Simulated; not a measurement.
# PLiS4Zn, r2SCAN: a self-consistent calculation at fixed positions

Program: an electronic-structure code (development build), plane waves with its own PAW datasets. The cell matches entry 1531663 of the Crystallography Open Database, at 0.977 times its volume per atom.

## Input

Lengths are in Å, energies in eV and positions fractional. Keys for the starting density, mixing and convergence are left out.

```yaml
crystal:
  lattice:
    - [0.0, 5.694498, 0.0]
    - [5.694498, 0.0, 0.0]
    - [2.847249, 2.847249, -4.42321]
  atoms:
    - { symbol: P, position: [0.75, 0.25, 0.5] }
    - { symbol: Li, position: [0.5, 0.5, 0.0] }
    - { symbol: S, position: [0.412, 0.9223, 0.7304] }
    - { symbol: S, position: [0.0777, 0.1424, 0.2696] }
    - { symbol: S, position: [0.8576, 0.3473, 0.7304] }
    - { symbol: S, position: [0.6527, 0.588, 0.2696] }
    - { symbol: Zn, position: [0.0, 0.0, 0.0] }
kpoints:
  mp_grid: { grid: [4, 4, 4], shift: [0.0, 0.0, 0.5] }
magnetization:
  spin_polarized: false
scf:
  occupations: { method: fermi_dirac }
  lower_state_search: "off"
hamiltonian:
  pseudopotentials: { kind: paw }
  xc: r2scan
basis:
  ecutwfc: 500
```

## Result

- Free energy: -7918.7314 eV per cell, -1131.2473 eV per atom (its zero depends on the PAW datasets)
- Energy extrapolated to zero smearing: -7918.7314 eV per cell
- Valence electrons: 44
- k-points at the start of the run: 12
- Spin: not polarised

Electrons near each atom are the smooth valence density's integral over a sphere (radii in Å: P 1.39, Li 1.40, S 1.32, Zn 1.40). The spheres may overlap, only waves up to 11 Å⁻¹ are summed, and the values aren't ionic charges.

| Atom | Electrons |
|---|---|
| P 1 | 5.69 |
| Li 2 | 2.92 |
| S 3 | 5.54 |
| S 4 | 5.54 |
| S 5 | 5.54 |
| S 6 | 5.54 |
| Zn 7 | 11.48 |

Long-wave Fourier components of the smooth valence density, as its integral over the cell times exp(-iG·r), in electrons:

| h k l | d, Å | Re | Im |
|---|---|---|---|
| 0 1 0 | 4.788 | 8.16 | -5.74 |
| 0 1 1 | 4.788 | 8.16 | 5.74 |
| 1 0 0 | 4.788 | 8.16 | 5.74 |
| 1 0 1 | 4.788 | 8.16 | -5.74 |
| 0 0 1 | 4.423 | 7.08 | 0.00 |
| 1 1 1 | 4.027 | 8.50 | 0.00 |
| 1 -1 0 | 4.027 | 8.50 | 0.00 |
| 1 1 0 | 2.978 | 11.8 | -9.88 |
| 1 1 2 | 2.978 | 11.8 | 9.88 |
| 1 -1 1 | 2.978 | 11.8 | -9.88 |
| 1 -1 -1 | 2.978 | 11.8 | 9.88 |
| 0 2 1 | 2.847 | 2.68 | 0.00 |
| 2 0 1 | 2.847 | 2.68 | 0.00 |
| 0 1 2 | 2.619 | 5.82 | -0.04 |

This state isn't known to be the ground state.
